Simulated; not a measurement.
# Pb3La, r2SCAN0: a self-consistent calculation at fixed positions

Program: an electronic-structure code (development build), plane waves with its own PAW datasets. The cell is a known structure type with other elements put in, at an estimated volume, with no exact symmetry. It was generated, and needn't be a real material.

## Input

Lengths are in Å, energies in eV and positions fractional. Keys for the starting density, mixing and convergence are left out.

```yaml
crystal:
  lattice:
    - [4.91265707, 0.00074281, -0.00301161]
    - [0.00074281, 4.90765925, 0.00185501]
    - [-0.00301161, 0.00185501, 4.91274084]
  atoms:
    - { symbol: Pb, position: [0.983426, 0.568377, 0.563558] }
    - { symbol: Pb, position: [0.55062, 0.961803, 0.483985] }
    - { symbol: Pb, position: [0.408522, 0.509751, 0.036805] }
    - { symbol: La, position: [0.951774, 0.054465, 0.972415] }
kpoints:
  mp_grid: { grid: [2, 2, 2], shift: [0, 0, 0] }
magnetization:
  spin_polarized: false
scf:
  occupations: { method: cold, width: 0.014 }
hamiltonian:
  pseudopotentials: { kind: paw }
  xc: r2scan0
basis:
  ecutwfc: 500
```

## Result

The hybrid ran on the mesh above. Its free energy and density were then corrected to a 4×4×4 mesh, by adding the change that an r2SCAN run showed between the two meshes.

- Free energy: -42020.8016 eV per cell, -10505.2004 eV per atom (its zero depends on the PAW datasets)
- Valence electrons: 53
- k-points at the start of the run: 8
- Spin: not polarised

Electrons near each atom are the smooth valence density's integral over a sphere (radii in Å: Pb 1.40, La 1.40). The spheres may overlap, only waves up to 11 Å⁻¹ are summed, and the values aren't ionic charges.

| Atom | Electrons |
|---|---|
| Pb 1 | 12.16 |
| Pb 2 | 12.13 |
| Pb 3 | 12.08 |
| La 4 | 8.19 |

Long-wave Fourier components of the smooth valence density, as its integral over the cell times exp(-iG·r), in electrons:

| h k l | d, Å | Re | Im |
|---|---|---|---|
| 0 0 1 | 4.913 | -3.15 | 1.89 |
| 1 0 0 | 4.913 | -1.75 | 0.78 |
| 0 1 0 | 4.908 | -3.41 | 5.31 |
| 1 0 -1 | 3.476 | -0.85 | -13.3 |
| 0 1 1 | 3.473 | -5.78 | -7.51 |
| 1 1 0 | 3.473 | -4.46 | 7.50 |
| 1 0 1 | 3.472 | -3.64 | 0.03 |
| 1 -1 0 | 3.471 | -3.97 | 8.23 |
| 0 1 -1 | 3.471 | -4.18 | -5.33 |
| 1 -1 -1 | 2.837 | 17.5 | 8.31 |
| 1 1 -1 | 2.836 | 22.5 | 3.29 |
| 1 1 1 | 2.835 | 22.5 | -2.06 |
| 1 -1 1 | 2.833 | 22.2 | 3.18 |
| 0 0 2 | 2.456 | 17.5 | -4.82 |

This state isn't known to be the ground state.
